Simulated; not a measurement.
# P2ZrH2O6, r2SCAN: a self-consistent calculation at fixed positions

Program: an electronic-structure code (development build), plane waves with its own PAW datasets. The cell is a slab in vacuum. It was generated, and needn't be a real material.

## Input

Lengths are in Å, energies in eV and positions fractional. Keys for the starting density, mixing and convergence are left out.

```yaml
crystal:
  lattice:
    - [5.478296, 0.0, 0.0]
    - [-0.012467, 5.30209, 0.0]
    - [0.0, 0.0, 15.01008]
  atoms:
    - { symbol: P, position: [0.284426, 0.547517, 0.125491] }
    - { symbol: P, position: [0.717888, 0.058452, 0.238027] }
    - { symbol: Zr, position: [0.021699, 0.037958, 0.029479] }
    - { symbol: H, position: [0.57243, 0.540228, 0.130418] }
    - { symbol: H, position: [0.454875, 0.043836, 0.230242] }
    - { symbol: O, position: [0.232201, 0.323059, 0.082717] }
    - { symbol: O, position: [0.21697, 0.792875, 0.085922] }
    - { symbol: O, position: [0.218362, 0.578641, 0.220903] }
    - { symbol: O, position: [0.794052, 0.285197, 0.273555] }
    - { symbol: O, position: [0.779721, 0.816402, 0.26397] }
    - { symbol: O, position: [0.795427, 0.037625, 0.13339] }
kpoints:
  mp_grid: { grid: [4, 4, 1], shift: [0.0, 0.0, 0.0] }
magnetization:
  spin_polarized: false
scf:
  occupations: { method: fermi_dirac }
  lower_state_search: "off"
hamiltonian:
  pseudopotentials: { kind: paw }
  xc: r2scan
basis:
  ecutwfc: 500
```

## Result

- Free energy: -9152.9364 eV per cell, -832.0851 eV per atom (its zero depends on the PAW datasets)
- Energy extrapolated to zero smearing: -9152.8269 eV per cell
- Valence electrons: 60
- k-points at the start of the run: 10
- Spin: not polarised

Electrons near each atom are the smooth valence density's integral over a sphere (radii in Å: P 1.39, Zr 1.40, H 0.66, O 0.95). The spheres may overlap, only waves up to 11 Å⁻¹ are summed, and the values aren't ionic charges.

| Atom | Electrons |
|---|---|
| P 1 | 10.00 |
| P 2 | 9.99 |
| Zr 3 | 10.33 |
| H 4 | 0.66 |
| H 5 | 0.73 |
| O 6 | 6.12 |
| O 7 | 6.06 |
| O 8 | 5.82 |
| O 9 | 5.97 |
| O 10 | 5.96 |
| O 11 | 5.82 |

Long-wave Fourier components of the smooth valence density, as its integral over the cell times exp(-iG·r), in electrons:

| h k l | d, Å | Re | Im |
|---|---|---|---|
| 0 0 1 | 15.010 | 29.3 | -40.4 |
| 0 0 2 | 7.505 | -7.51 | -24.7 |
| 1 0 0 | 5.478 | 12.8 | -1.26 |
| 0 1 0 | 5.302 | 8.91 | -0.88 |
| 1 0 1 | 5.146 | 14.2 | -15.7 |
| 1 0 -1 | 5.146 | 5.05 | -6.30 |
| 0 0 3 | 5.003 | -0.34 | -2.77 |
| 0 1 1 | 4.999 | 8.40 | -3.26 |
| 0 1 -1 | 4.999 | 7.04 | 1.13 |
| 1 0 2 | 4.425 | -4.76 | -18.4 |
| 1 0 -2 | 4.425 | 16.8 | -10.5 |
| 0 1 2 | 4.330 | 7.17 | -5.35 |
| 0 1 -2 | 4.330 | 5.56 | 0.08 |
| 1 -1 0 | 3.814 | 2.63 | 15.3 |

This state isn't known to be the ground state.
